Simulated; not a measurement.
# SrTiO3, PBE +U: a self-consistent calculation at fixed positions

Program: an electronic-structure code (development build), plane waves with its own PAW datasets. The cell is strained, with displaced atoms. It was generated, and needn't be a real material.

## Input

Lengths are in Å, energies in eV and positions fractional. Keys for the starting density, mixing and convergence are left out.

```yaml
crystal:
  lattice:
    - [3.871329, -0.005806, -0.027556]
    - [-0.005806, 3.972114, -0.035778]
    - [-0.027556, -0.035778, 3.768622]
  atoms:
    - { symbol: Sr, position: [0.008083, 0.007218, 0.001904] }
    - { symbol: Ti, position: [0.4988, 0.49817, 0.490818] }
    - { symbol: O, position: [0.001947, 0.489112, 0.483725] }
    - { symbol: O, position: [0.500869, 0.993278, 0.496254] }
    - { symbol: O, position: [0.503617, 0.507679, 0.99565] }
kpoints:
  mp_grid: { grid: [5, 5, 5], shift: [0.5, 0.0, 0.5] }
magnetization:
  spin_polarized: true
scf:
  occupations: { method: fermi_dirac, width: 0.0841 }
hamiltonian:
  pseudopotentials: { kind: paw }
  xc: pbe
  hubbard:
    projectors: all-electron-ortho-atomic
    sites: [{ species: Ti, l: d, u_eff: 3.94 }]
basis:
  ecutwfc: 420
```

## Result

- Free energy: -7750.8414 eV per cell, -1550.1683 eV per atom (its zero depends on the PAW datasets)
- Energy extrapolated to zero smearing: -7750.8414 eV per cell
- Valence electrons: 40
- k-points at the start of the run: 63
- Spin: collinear, with every site's spin moment under 0.01 μB

Electrons near each atom are the smooth valence density's integral over a sphere (radii in Å: Sr 1.40, Ti 1.40, O 0.95). The spheres may overlap, only waves up to 11 Å⁻¹ are summed, and the values aren't ionic charges.

| Atom | Electrons |
|---|---|
| Sr 1 | 8.10 |
| Ti 2 | 12.20 |
| O 3 | 5.79 |
| O 4 | 5.76 |
| O 5 | 5.82 |

Eigenvalues of the Hubbard occupation matrices (spin up; spin down):

- Ti 2 3d: 0.17 0.18 0.18 0.29 0.31; 0.17 0.18 0.18 0.29 0.31

Long-wave Fourier components of the smooth valence density, as its integral over the cell times exp(-iG·r), in electrons:

| h k l | d, Å | Re | Im |
|---|---|---|---|
| 0 1 0 | 3.972 | -7.58 | -0.26 |
| 1 0 0 | 3.871 | -7.56 | -0.29 |
| 0 0 1 | 3.768 | -7.47 | -1.06 |
| 1 -1 0 | 2.776 | 6.59 | 0.62 |
| 1 1 0 | 2.768 | 6.52 | -0.98 |
| 0 1 -1 | 2.759 | 6.51 | -0.35 |
| 1 0 -1 | 2.720 | 6.41 | 0.09 |
| 0 1 1 | 2.708 | 6.30 | 0.75 |
| 1 0 1 | 2.681 | 6.28 | -0.15 |
| 1 1 -1 | 2.256 | 8.21 | -0.51 |
| 1 -1 1 | 2.238 | 8.13 | -0.17 |
| 1 -1 -1 | 2.232 | 8.04 | -0.55 |
| 1 1 1 | 2.206 | 7.89 | -0.11 |
| 0 2 0 | 1.986 | 16.0 | 0.29 |

This state isn't known to be the ground state.
